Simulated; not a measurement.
# BiRbF6, a composed functional: a self-consistent calculation at fixed positions

Program: an electronic-structure code (development build), plane waves with its own PAW datasets. The cell is strained, with displaced atoms. It was generated, and needn't be a real material.

## Input

Lengths are in Å, energies in eV and positions fractional. Keys for the starting density, mixing and convergence are left out.

```yaml
crystal:
  lattice:
    - [3.78347, 2.024863, 2.627463]
    - [-3.774041, 2.27273, 2.403795]
    - [0.219373, -4.466373, 2.658509]
  atoms:
    - { symbol: Bi, position: [0.005564, 0.009208, 0.013559] }
    - { symbol: Rb, position: [0.510008, 0.506956, 0.52638] }
    - { symbol: F, position: [0.755916, 0.787253, 0.128593] }
    - { symbol: F, position: [0.067537, 0.724448, 0.782189] }
    - { symbol: F, position: [0.798302, 0.041479, 0.68494] }
    - { symbol: F, position: [0.288225, 0.225265, 0.885939] }
    - { symbol: F, position: [0.891848, 0.293879, 0.21323] }
    - { symbol: F, position: [0.256899, 0.882987, 0.262682] }
kpoints:
  mp_grid: { grid: [2, 2, 2], shift: [0, 0, 0] }
magnetization:
  spin_polarized: false
scf:
  occupations: { method: gaussian, width: 0.0152 }
hamiltonian:
  pseudopotentials: { kind: paw }
  xc:
    exchange: pbe
    correlation: pbe
    exx: { coeff: 0.453, omega: 0.121 }
basis:
  ecutwfc: 420
```

## Result

The hybrid ran on the mesh above. Its free energy and density were then corrected to a 4×4×4 mesh, by adding the change that a PBE run showed between the two meshes.

- Free energy: -20521.6977 eV per cell, -2565.2122 eV per atom (its zero depends on the PAW datasets)
- Valence electrons: 66
- k-points at the start of the run: 8
- Spin: not polarised

Electrons near each atom are the smooth valence density's integral over a sphere (radii in Å: Bi 1.40, Rb 1.40, F 0.96). The spheres may overlap, only waves up to 11 Å⁻¹ are summed, and the values aren't ionic charges.

| Atom | Electrons |
|---|---|
| Bi 1 | 14.70 |
| Rb 2 | 7.46 |
| F 3 | 6.94 |
| F 4 | 6.94 |
| F 5 | 6.80 |
| F 6 | 6.84 |
| F 7 | 6.90 |
| F 8 | 6.79 |

Long-wave Fourier components of the smooth valence density, as its integral over the cell times exp(-iG·r), in electrons:

| h k l | d, Å | Re | Im |
|---|---|---|---|
| 0 0 1 | 5.108 | 13.7 | -0.72 |
| 1 0 0 | 4.974 | 15.9 | 1.30 |
| 0 1 0 | 4.889 | 15.4 | 2.45 |
| 0 1 -1 | 3.909 | 11.1 | -0.53 |
| 1 -1 0 | 3.768 | 13.9 | -0.88 |
| 1 0 -1 | 3.699 | 12.0 | -2.40 |
| 1 0 1 | 3.442 | 16.9 | -2.21 |
| 1 1 0 | 3.260 | 12.2 | 1.52 |
| 0 1 1 | 3.247 | 13.3 | -1.30 |
| 1 -1 1 | 3.167 | 10.8 | 2.39 |
| 1 1 -1 | 2.988 | 12.9 | 0.72 |
| 1 -1 -1 | 2.913 | 8.77 | -7.53 |
| 1 1 1 | 2.558 | -20.7 | -1.63 |
| 0 0 2 | 2.554 | -7.48 | -5.40 |

This state isn't known to be the ground state.
